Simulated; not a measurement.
# AuSnAg2S4, a composed functional: a self-consistent calculation at fixed positions

Program: an electronic-structure code (development build), plane waves with its own PAW datasets. The cell is a known structure type with other elements put in, then strained and with its atoms displaced. It was generated, and needn't be a real material.

## Input

Lengths are in Å, energies in eV and positions fractional. Keys for the starting density, mixing and convergence are left out.

```yaml
crystal:
  lattice:
    - [0.000431, 5.7999, -0.002396]
    - [5.795668, 0.000431, -0.00474]
    - [2.902575, 2.902453, -5.537807]
  atoms:
    - { symbol: Au, position: [0.961646, 0.005954, 0.971146] }
    - { symbol: Sn, position: [0.534081, 0.45859, 0.974479] }
    - { symbol: Ag, position: [0.252665, 0.76518, 0.515223] }
    - { symbol: Ag, position: [0.718877, 0.261097, 0.527163] }
    - { symbol: S, position: [0.387405, 0.375129, 0.736288] }
    - { symbol: S, position: [0.627785, 0.134754, 0.251091] }
    - { symbol: S, position: [0.860031, 0.862681, 0.746615] }
    - { symbol: S, position: [0.09344, 0.610488, 0.267148] }
kpoints:
  mp_grid: { grid: [4, 4, 3], shift: [0.5, 0.0, 0.0] }
magnetization:
  spin_polarized: false
scf:
  occupations: { method: fermi_dirac }
  lower_state_search: "off"
hamiltonian:
  pseudopotentials: { kind: paw }
  xc: { exchange: r2scan, correlation: pbe }
basis:
  ecutwfc: 500
```

## Result

- Free energy: -38030.6854 eV per cell, -4753.8357 eV per atom (its zero depends on the PAW datasets)
- Energy extrapolated to zero smearing: -38030.6124 eV per cell
- Valence electrons: 95
- k-points at the start of the run: 24
- Spin: not polarised

Electrons near each atom are the smooth valence density's integral over a sphere (radii in Å: Au 1.40, Sn 1.40, Ag 1.40, S 1.32). The spheres may overlap, only waves up to 11 Å⁻¹ are summed, and the values aren't ionic charges.

| Atom | Electrons |
|---|---|
| Au 1 | 17.85 |
| Sn 2 | 12.28 |
| Ag 3 | 18.12 |
| Ag 4 | 18.35 |
| S 5 | 5.63 |
| S 6 | 5.51 |
| S 7 | 5.55 |
| S 8 | 5.23 |

Long-wave Fourier components of the smooth valence density, as its integral over the cell times exp(-iG·r), in electrons:

| h k l | d, Å | Re | Im |
|---|---|---|---|
| 0 0 1 | 5.534 | -6.65 | 9.09 |
| 1 0 1 | 5.139 | 5.68 | 6.26 |
| 0 1 1 | 5.138 | 6.24 | -2.24 |
| 1 0 0 | 5.136 | 1.27 | 7.06 |
| 0 1 0 | 5.131 | 4.78 | -3.66 |
| 1 1 1 | 4.100 | -6.63 | 10.9 |
| 1 -1 0 | 4.099 | -6.83 | -6.53 |
| 1 1 2 | 3.297 | 45.6 | -9.05 |
| 1 -1 -1 | 3.295 | 45.3 | -7.87 |
| 1 -1 1 | 3.293 | 46.0 | 16.1 |
| 1 1 0 | 3.292 | 46.8 | 15.0 |
| 0 1 2 | 3.115 | 2.83 | -0.09 |
| 1 0 2 | 3.114 | 1.12 | 6.03 |
| 1 0 -1 | 3.112 | 7.75 | 5.60 |

This state isn't known to be the ground state.
